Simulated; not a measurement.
# OBNH2, r2SCAN: a self-consistent calculation at fixed positions

Program: an electronic-structure code (development build), plane waves with its own PAW datasets. The system is an isolated atom, molecule or cluster in a periodic box.

## Input

Lengths are in Å, energies in eV and positions fractional. Keys for the starting density, mixing and convergence are left out.

```yaml
crystal:
  lattice:
    - [9.212801, 0.0, 0.0]
    - [0.0, 10.986138, 0.0]
    - [0.0, 0.0, 8.367731]
  atoms:
    - { symbol: O, position: [0.576490172, 0.65221765, 0.461063544] }
    - { symbol: B, position: [0.540241044, 0.53509931, 0.456609447] }
    - { symbol: "N", position: [0.48969048, 0.396727948, 0.45930009] }
    - { symbol: H, position: [0.414725644, 0.389624187, 0.543390553] }
    - { symbol: H, position: [0.585274356, 0.34778235, 0.493519196] }
kpoints:
  mp_grid: { grid: [1, 1, 1], shift: [0.0, 0.0, 0.0] }
magnetization:
  spin_polarized: false
scf:
  occupations: { method: fermi_dirac, width: 0.0581 }
  lower_state_search: "off"
hamiltonian:
  pseudopotentials: { kind: paw }
  xc: r2scan
basis:
  ecutwfc: 500
```

## Result

- Free energy: -1141.8127 eV per cell, -228.3625 eV per atom (its zero depends on the PAW datasets)
- Energy extrapolated to zero smearing: -1141.8127 eV per cell
- Valence electrons: 16
- k-points at the start of the run: 1
- Spin: not polarised

Electrons near each atom are the smooth valence density's integral over a sphere (radii in Å: O 0.95, B 1.15, N 1.02, H 0.66). The spheres may overlap, only waves up to 11 Å⁻¹ are summed, and the values aren't ionic charges.

| Atom | Electrons |
|---|---|
| O 1 | 5.70 |
| B 2 | 3.69 |
| N 3 | 5.29 |
| H 4 | 1.00 |
| H 5 | 0.86 |

Long-wave Fourier components of the smooth valence density, as its integral over the cell times exp(-iG·r), in electrons:

| h k l | d, Å | Re | Im |
|---|---|---|---|
| 0 1 0 | 10.986 | -11.1 | 1.39 |
| 1 0 0 | 9.213 | -14.2 | 3.11 |
| 0 0 1 | 8.368 | -14.5 | -3.25 |
| 1 1 0 | 7.059 | 7.41 | -2.71 |
| 1 -1 0 | 7.059 | 12.5 | -0.94 |
| 0 1 1 | 6.657 | 10.7 | 0.96 |
| 0 1 -1 | 6.657 | 9.49 | -3.55 |
| 1 0 1 | 6.194 | 13.7 | 0.06 |
| 1 0 -1 | 6.194 | 12.1 | -5.78 |
| 0 2 0 | 5.493 | 0.98 | -0.38 |
| 1 1 1 | 5.396 | -7.63 | 1.02 |
| 1 1 -1 | 5.396 | -5.78 | 3.98 |
| 1 -1 1 | 5.396 | -11.4 | -1.76 |
| 1 -1 -1 | 5.396 | -11.3 | 3.43 |

This state isn't known to be the ground state.
